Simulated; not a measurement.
# Y, PBE: a self-consistent calculation at fixed positions

Program: an electronic-structure code (development build), plane waves with its own PAW datasets. The cell is a known structure type with other elements put in, then strained and with its atoms displaced. It was generated, and needn't be a real material.

## Input

Lengths are in Å, energies in eV and positions fractional. Keys for the starting density, mixing and convergence are left out.

```yaml
crystal:
  lattice:
    - [0.078123, 2.423868, 2.432291]
    - [2.476552, 0.026884, 2.483531]
    - [2.511762, 2.510318, -0.008327]
  atoms:
    - { symbol: "Y", position: [0.925692, 0.896365, 0.108444] }
kpoints:
  mp_grid: { grid: [6, 6, 6], shift: [0.5, 0.5, 0.0] }
magnetization:
  spin_polarized: false
scf:
  occupations: { method: fermi_dirac }
  lower_state_search: "off"
hamiltonian:
  pseudopotentials: { kind: paw }
  xc: pbe
basis:
  ecutwfc: 420
```

## Result

- Free energy: -3848.6178 eV per cell, -3848.6178 eV per atom (its zero depends on the PAW datasets)
- Energy extrapolated to zero smearing: -3848.5928 eV per cell
- Valence electrons: 11
- k-points at the start of the run: 108
- Spin: not polarised

Electrons near each atom are the smooth valence density's integral over a sphere (radii in Å: Y 1.40). The spheres may overlap, only waves up to 11 Å⁻¹ are summed, and the values aren't ionic charges.

| Atom | Electrons |
|---|---|
| Y 1 | 8.95 |

Long-wave Fourier components of the smooth valence density, as its integral over the cell times exp(-iG·r), in electrons:

| h k l | d, Å | Re | Im |
|---|---|---|---|
| 0 0 1 | 2.886 | 3.85 | -3.13 |
| 1 1 1 | 2.873 | 4.47 | 2.09 |
| 0 1 0 | 2.832 | 3.85 | 2.94 |
| 1 0 0 | 2.754 | 4.18 | 2.11 |
| 1 1 0 | 2.461 | 1.79 | 3.67 |
| 0 1 1 | 2.453 | 4.06 | -0.12 |
| 1 0 1 | 2.451 | 3.96 | -0.86 |
| 1 1 2 | 1.776 | 2.15 | -0.54 |
| 0 1 -1 | 1.759 | 0.51 | 2.09 |
| 1 2 1 | 1.754 | 0.99 | 1.89 |
| 1 0 -1 | 1.722 | 0.83 | 1.84 |
| 2 1 1 | 1.716 | 1.24 | 1.57 |
| 1 -1 0 | 1.695 | 1.89 | -0.35 |
| 1 0 2 | 1.506 | 0.79 | -0.98 |

This state isn't known to be the ground state.
